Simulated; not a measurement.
# Pd4La2P4, r2SCAN: a self-consistent calculation at fixed positions

Program: an electronic-structure code (development build), plane waves with its own PAW datasets. The cell is a known structure type with other elements put in, at an estimated volume. It was generated, and needn't be a real material.

## Input

Lengths are in Å, energies in eV and positions fractional. Keys for the starting density, mixing and convergence are left out.

```yaml
crystal:
  lattice:
    - [3.11302104, 0.0, 0.0]
    - [1.55651101, -5.46899667, 0.0]
    - [0.0, 0.0, -10.79072919]
  atoms:
    - { symbol: Pd, position: [0.22403, 0.55194, 0.75] }
    - { symbol: Pd, position: [0.77597, 0.44806, 0.25] }
    - { symbol: Pd, position: [0.0, 0.0, 0.0] }
    - { symbol: Pd, position: [0.0, 0.0, 0.5] }
    - { symbol: La, position: [0.47665, 0.0467, 0.75] }
    - { symbol: La, position: [0.52335, 0.9533, 0.25] }
    - { symbol: P, position: [0.20138, 0.59724, 0.95605] }
    - { symbol: P, position: [0.79862, 0.40276, 0.45605] }
    - { symbol: P, position: [0.79862, 0.40276, 0.04395] }
    - { symbol: P, position: [0.20138, 0.59724, 0.54395] }
kpoints:
  mp_grid: { grid: [6, 4, 2], shift: [0.5, 0.5, 0.5] }
magnetization:
  spin_polarized: false
scf:
  occupations: { method: fermi_dirac, width: 0.0342 }
  lower_state_search: "off"
hamiltonian:
  pseudopotentials: { kind: paw }
  xc: r2scan
basis:
  ecutwfc: 500
```

## Result

- Free energy: -43514.6224 eV per cell, -4351.4622 eV per atom (its zero depends on the PAW datasets)
- Energy extrapolated to zero smearing: -43514.6143 eV per cell
- Valence electrons: 114
- k-points at the start of the run: 12
- Spin: not polarised

Electrons near each atom are the smooth valence density's integral over a sphere (radii in Å: Pd 1.40, La 1.40, P 1.39). The spheres may overlap, only waves up to 11 Å⁻¹ are summed, and the values aren't ionic charges.

| Atom | Electrons |
|---|---|
| Pd 1 | 17.70 |
| Pd 2 | 17.70 |
| Pd 3 | 17.65 |
| Pd 4 | 17.65 |
| La 5 | 8.37 |
| La 6 | 8.37 |
| P 7 | 5.41 |
| P 8 | 5.41 |
| P 9 | 5.41 |
| P 10 | 5.41 |

Long-wave Fourier components of the smooth valence density, as the integral over the cell of the density times exp(-iG·r), in electrons:

| h k l | d, Å | Re | Im |
|---|---|---|---|
| 0 1 0 | 5.469 | 4.50 | 0.00 |
| 0 0 2 | 5.395 | -2.96 | 0.00 |
| 0 1 1 | 4.878 | -7.69 | 0.00 |
| 0 1 -1 | 4.878 | 7.69 | 0.00 |
| 0 1 2 | 3.841 | 35.1 | 0.00 |
| 0 1 -2 | 3.841 | 35.1 | 0.00 |
| 0 1 3 | 3.005 | 2.29 | 0.00 |
| 0 1 -3 | 3.005 | -2.29 | 0.00 |
| 1 0 0 | 2.994 | 21.6 | 0.00 |
| 1 1 0 | 2.994 | 21.6 | 0.00 |
| 1 1 1 | 2.885 | -25.1 | 0.00 |
| 1 1 -1 | 2.885 | 25.1 | 0.00 |
| 1 0 1 | 2.885 | 25.0 | 0.00 |
| 1 0 -1 | 2.885 | -25.0 | 0.00 |

This state isn't known to be the ground state.
